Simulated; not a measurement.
# SiTe2, r2SCAN: a self-consistent calculation at fixed positions

Program: an electronic-structure code (development build), plane waves with its own PAW datasets. The cell matches entry 9009119 of the Crystallography Open Database, at 1.044 times its volume per atom.

## Input

Lengths are in Å, energies in eV and positions fractional. Keys for the starting density, mixing and convergence are left out.

```yaml
crystal:
  lattice:
    - [4.341692, 0.0, 0.0]
    - [-2.170846, 3.760017, 0.0]
    - [0.0, 0.0, 6.806718]
  atoms:
    - { symbol: Si, position: [0.0, 0.0, 0.0] }
    - { symbol: Te, position: [0.33333, 0.66667, 0.265] }
    - { symbol: Te, position: [0.66667, 0.33333, 0.735] }
kpoints:
  mp_grid: { grid: [5, 5, 3], shift: [0.0, 0.0, 0.5] }
magnetization:
  spin_polarized: false
scf:
  occupations: { method: gaussian, width: 0.0848 }
  lower_state_search: "off"
hamiltonian:
  pseudopotentials: { kind: paw }
  xc: r2scan
basis:
  ecutwfc: 500
```

## Result

- Free energy: -14627.0810 eV per cell, -4875.6937 eV per atom (its zero depends on the PAW datasets)
- Energy extrapolated to zero smearing: -14627.0762 eV per cell
- Valence electrons: 36
- k-points at the start of the run: 12
- Spin: not polarised

Electrons near each atom are the smooth valence density's integral over a sphere (radii in Å: Si 1.40, Te 1.40). The spheres may overlap, only waves up to 11 Å⁻¹ are summed, and the values aren't ionic charges.

| Atom | Electrons |
|---|---|
| Si 1 | 2.63 |
| Te 2 | 13.89 |
| Te 3 | 13.89 |

Long-wave Fourier components of the smooth valence density, as its integral over the cell times exp(-iG·r), in electrons:

| h k l | d, Å | Re | Im |
|---|---|---|---|
| 0 0 1 | 6.807 | 0.36 | 0.00 |
| 1 0 0 | 3.760 | -9.47 | 0.00 |
| 1 -1 0 | 3.760 | -9.47 | 0.00 |
| 0 1 0 | 3.760 | -9.47 | 0.00 |
| 0 0 2 | 3.403 | -19.0 | 0.00 |
| 1 0 1 | 3.291 | -15.3 | 0.00 |
| 1 0 -1 | 3.291 | 19.5 | 0.00 |
| 1 -1 1 | 3.291 | 19.5 | 0.00 |
| 1 -1 -1 | 3.291 | -15.3 | 0.00 |
| 0 1 1 | 3.291 | 19.5 | 0.00 |
| 0 1 -1 | 3.291 | -15.3 | 0.00 |
| 0 1 2 | 2.523 | 5.63 | 0.00 |
| 0 1 -2 | 2.523 | 10.7 | 0.00 |
| 1 0 2 | 2.523 | 10.7 | 0.00 |

This state isn't known to be the ground state.
